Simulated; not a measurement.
# Er4P8Cu4, a composed functional: a self-consistent calculation at fixed positions

Program: an electronic-structure code (development build), plane waves with its own PAW datasets. The cell is strained, with displaced atoms. It was generated, and needn't be a real material.

## Input

Lengths are in Å, energies in eV and positions fractional. Keys for the starting density, mixing and convergence are left out.

```yaml
crystal:
  lattice:
    - [3.704176, -0.070793, -0.022359]
    - [-0.364458, 19.561356, 0.207676]
    - [-0.028113, 0.040353, 3.663761]
  atoms:
    - { symbol: Er, position: [0.241992, 0.124464, 0.711691] }
    - { symbol: Er, position: [0.275965, 0.637517, 0.732932] }
    - { symbol: Er, position: [0.72833, 0.871108, 0.210915] }
    - { symbol: Er, position: [0.63677, 0.38349, 0.176303] }
    - { symbol: P, position: [0.261516, 0.005326, 0.233139] }
    - { symbol: P, position: [0.117132, 0.486465, 0.21463] }
    - { symbol: P, position: [0.679772, 0.995612, 0.776604] }
    - { symbol: P, position: [0.740586, 0.511023, 0.796621] }
    - { symbol: Cu, position: [0.214972, 0.232427, 0.276769] }
    - { symbol: Cu, position: [0.247128, 0.74586, 0.294795] }
    - { symbol: Cu, position: [0.802107, 0.754778, 0.708185] }
    - { symbol: Cu, position: [0.746401, 0.253651, 0.73287] }
    - { symbol: P, position: [0.233443, 0.335144, 0.737428] }
    - { symbol: P, position: [0.289988, 0.816747, 0.823762] }
    - { symbol: P, position: [0.766265, 0.655698, 0.268033] }
    - { symbol: P, position: [0.740204, 0.163685, 0.310101] }
kpoints:
  mp_grid: { grid: [5, 1, 5], shift: [0.0, 0.5, 0.0] }
magnetization:
  spin_polarized: false
scf:
  occupations: { method: fermi_dirac }
  lower_state_search: standard
hamiltonian:
  pseudopotentials: { kind: paw }
  xc: { exchange: r2scan, correlation: pbe }
basis:
  ecutwfc: 500
```

## Result

- Free energy: -80984.6404 eV per cell, -5061.5400 eV per atom (its zero depends on the PAW datasets)
- Energy extrapolated to zero smearing: -80983.9546 eV per cell
- Valence electrons: 204
- k-points at the start of the run: 13
- Spin: not polarised

Electrons near each atom are the smooth valence density's integral over a sphere (radii in Å: Er 1.40, P 1.39, Cu 1.40). The spheres may overlap, only waves up to 11 Å⁻¹ are summed, and the values aren't ionic charges.

| Atom | Electrons |
|---|---|
| Er 1 | 20.24 |
| Er 2 | 20.23 |
| Er 3 | 20.13 |
| Er 4 | 20.22 |
| P 5 | 4.49 |
| P 6 | 4.67 |
| P 7 | 4.48 |
| P 8 | 4.60 |
| Cu 9 | 18.96 |
| Cu 10 | 19.16 |
| Cu 11 | 19.13 |
| Cu 12 | 18.80 |
| P 13 | 4.85 |
| P 14 | 5.25 |
| P 15 | 4.88 |
| P 16 | 5.10 |

Long-wave Fourier components of the smooth valence density, as its integral over the cell times exp(-iG·r), in electrons:

| h k l | d, Å | Re | Im |
|---|---|---|---|
| 0 1 0 | 19.547 | 1.16 | 2.54 |
| 0 2 0 | 9.774 | -66.3 | -3.73 |
| 0 3 0 | 6.516 | -4.84 | -8.87 |
| 0 4 0 | 4.887 | 0.62 | 12.0 |
| 0 5 0 | 3.909 | 7.70 | -5.99 |
| 1 0 0 | 3.702 | -6.13 | -3.71 |
| 0 0 1 | 3.663 | -5.55 | 1.73 |
| 1 -1 0 | 3.663 | 7.34 | -5.73 |
| 0 1 1 | 3.614 | -4.58 | -3.58 |
| 1 1 0 | 3.613 | 3.94 | 3.31 |
| 0 1 -1 | 3.587 | -5.16 | -2.20 |
| 1 -2 0 | 3.506 | 48.0 | 15.6 |
| 0 2 1 | 3.454 | 62.0 | 14.3 |
| 1 2 0 | 3.420 | -63.6 | -7.01 |

This state isn't known to be the ground state.
